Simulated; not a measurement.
# Yb2Pd4Mg, PBE: a self-consistent calculation at fixed positions

Program: an electronic-structure code (development build), plane waves with its own PAW datasets. The system is an isolated atom, molecule or cluster in a periodic box.

## Input

Lengths are in Å, energies in eV and positions fractional. Keys for the starting density, mixing and convergence are left out.

```yaml
crystal:
  lattice:
    - [15.81117, 0.0, 0.0]
    - [0.0, 15.81117, 0.0]
    - [0.0, 0.0, 15.81117]
  atoms:
    - { symbol: Yb, position: [0.5, 0.5, 0.5] }
    - { symbol: Pd, position: [0.609711241, 0.5, 0.336219245] }
    - { symbol: Pd, position: [0.593773711, 0.364695906, 0.607433319] }
    - { symbol: Pd, position: [0.593773711, 0.635304094, 0.607433319] }
    - { symbol: Pd, position: [0.361176949, 0.635304094, 0.474126177] }
    - { symbol: Mg, position: [0.653239399, 0.364695906, 0.438369314] }
    - { symbol: Yb, position: [0.732596762, 0.5, 0.581559497] }
kpoints:
  mp_grid: { grid: [1, 1, 1], shift: [0.0, 0.0, 0.0] }
magnetization:
  spin_polarized: false
scf:
  occupations: { method: fermi_dirac, width: 0.02 }
  lower_state_search: "off"
hamiltonian:
  pseudopotentials: { kind: paw }
  xc: pbe
basis:
  ecutwfc: 420
```

## Result

- Free energy: -57395.8054 eV per cell, -8199.4008 eV per atom (its zero depends on the PAW datasets)
- Energy extrapolated to zero smearing: -57395.7890 eV per cell
- Valence electrons: 130
- k-points at the start of the run: 1
- Spin: not polarised

Electrons near each atom are the smooth valence density's integral over a sphere (radii in Å: Yb 1.40, Pd 1.40, Mg 1.40). The spheres may overlap, only waves up to 11 Å⁻¹ are summed, and the values aren't ionic charges.

| Atom | Electrons |
|---|---|
| Yb 1 | 21.90 |
| Pd 2 | 17.02 |
| Pd 3 | 17.06 |
| Pd 4 | 17.01 |
| Pd 5 | 16.98 |
| Mg 6 | 8.77 |
| Yb 7 | 21.95 |

Long-wave Fourier components of the smooth valence density, as its integral over the cell times exp(-iG·r), in electrons:

| h k l | d, Å | Re | Im |
|---|---|---|---|
| 0 0 1 | 15.811 | -107 | 11.8 |
| 0 1 0 | 15.811 | -106 | 6.07 |
| 1 0 0 | 15.811 | -86.5 | 48.8 |
| 0 1 1 | 11.180 | 86.7 | -12.7 |
| 0 1 -1 | 11.180 | 87.9 | 0.01 |
| 1 0 1 | 11.180 | 58.2 | -39.0 |
| 1 0 -1 | 11.180 | 84.1 | -31.0 |
| 1 1 0 | 11.180 | 85.5 | -47.6 |
| 1 -1 0 | 11.180 | 53.5 | -38.8 |
| 1 1 1 | 9.129 | -63.0 | 31.2 |
| 1 1 -1 | 9.129 | -81.2 | 40.3 |
| 1 -1 1 | 9.129 | -33.2 | 29.6 |
| 1 -1 -1 | 9.129 | -50.6 | 23.8 |
| 0 0 2 | 7.906 | 55.9 | -25.1 |

This state isn't known to be the ground state.
